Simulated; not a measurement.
# Cd4C4N8, LDA: a self-consistent calculation at fixed positions

Program: an electronic-structure code (development build), plane waves with its own PAW datasets. The cell is a slab in vacuum. It was generated, and needn't be a real material.

## Input

Lengths are in Å, energies in eV and positions fractional. Keys for the starting density, mixing and convergence are left out.

```yaml
crystal:
  lattice:
    - [3.624536, 0.0, 0.0]
    - [-1.898758, 5.182863, 0.0]
    - [0.0, 0.0, 27.5723324]
  atoms:
    - { symbol: Cd, position: [0.903158, 0.016108, 0.30828005] }
    - { symbol: Cd, position: [0.466979, 0.117659, 0.41178044] }
    - { symbol: Cd, position: [0.042113, 0.232969, 0.52204522] }
    - { symbol: Cd, position: [0.590061, 0.32529, 0.62938856] }
    - { symbol: C, position: [0.195643, 0.582763, 0.36061254] }
    - { symbol: C, position: [0.740837, 0.670146, 0.46662113] }
    - { symbol: C, position: [0.314662, 0.779099, 0.57498985] }
    - { symbol: C, position: [0.876533, 0.872433, 0.68215788] }
    - { symbol: "N", position: [0.059564, 0.336585, 0.37043538] }
    - { symbol: "N", position: [0.64206, 0.444055, 0.47685058] }
    - { symbol: "N", position: [0.180206, 0.530749, 0.5857121] }
    - { symbol: "N", position: [0.740815, 0.639593, 0.69171995] }
    - { symbol: "N", position: [0.298738, 0.807954, 0.35125967] }
    - { symbol: "N", position: [0.872295, 0.916639, 0.45909286] }
    - { symbol: "N", position: [0.420925, 0.009271, 0.56631098] }
    - { symbol: "N", position: [0.982858, 0.127127, 0.67354751] }
kpoints:
  mp_grid: { grid: [5, 4, 1], shift: [0.5, 0.0, 0.0] }
magnetization:
  spin_polarized: false
scf:
  occupations: { method: fermi_dirac }
  lower_state_search: "off"
hamiltonian:
  pseudopotentials: { kind: paw }
  xc: lda
efield:
  axis: 3
  dipole_correction: true
  amplitude: -0.009
basis:
  ecutwfc: 420
```

## Result

- Free energy: -36427.3622 eV per cell, -2276.7101 eV per atom (its zero depends on the PAW datasets)
- Energy extrapolated to zero smearing: -36427.2689 eV per cell
- Valence electrons: 136
- k-points at the start of the run: 11
- Spin: not polarised

Electrons near each atom are the smooth valence density's integral over a sphere (radii in Å: Cd 1.40, C 1.06, N 1.02). The spheres may overlap, only waves up to 11 Å⁻¹ are summed, and the values aren't ionic charges.

| Atom | Electrons |
|---|---|
| Cd 1 | 18.59 |
| Cd 2 | 18.62 |
| Cd 3 | 18.59 |
| Cd 4 | 18.61 |
| C 5 | 5.07 |
| C 6 | 5.06 |
| C 7 | 4.94 |
| C 8 | 4.82 |
| N 9 | 5.10 |
| N 10 | 5.29 |
| N 11 | 5.08 |
| N 12 | 5.07 |
| N 13 | 5.34 |
| N 14 | 5.12 |
| N 15 | 5.27 |
| N 16 | 4.90 |

Long-wave Fourier components of the smooth valence density, as the integral over the cell of the density times exp(-iG·r), in electrons:

| h k l | d, Å | Re | Im |
|---|---|---|---|
| 0 0 1 | 27.572 | -97.9 | -6.24 |
| 0 0 2 | 13.786 | 20.8 | 3.22 |
| 0 0 3 | 9.191 | 27.1 | 4.63 |
| 0 0 4 | 6.893 | -20.4 | -5.76 |
| 0 0 5 | 5.514 | -7.38 | -1.55 |
| 0 1 0 | 5.183 | 21.5 | -34.1 |
| 0 1 1 | 5.094 | -6.88 | 5.86 |
| 0 1 -1 | 5.094 | -15.4 | 53.2 |
| 0 1 2 | 4.851 | -13.6 | 6.62 |
| 0 1 -2 | 4.851 | 0.93 | -41.6 |
| 0 0 6 | 4.595 | 15.2 | 6.15 |
| 0 1 3 | 4.514 | 14.9 | -3.16 |
| 0 1 -3 | 4.514 | 2.74 | 8.70 |
| 0 1 4 | 4.143 | 4.57 | 0.15 |

This state isn't known to be the ground state.
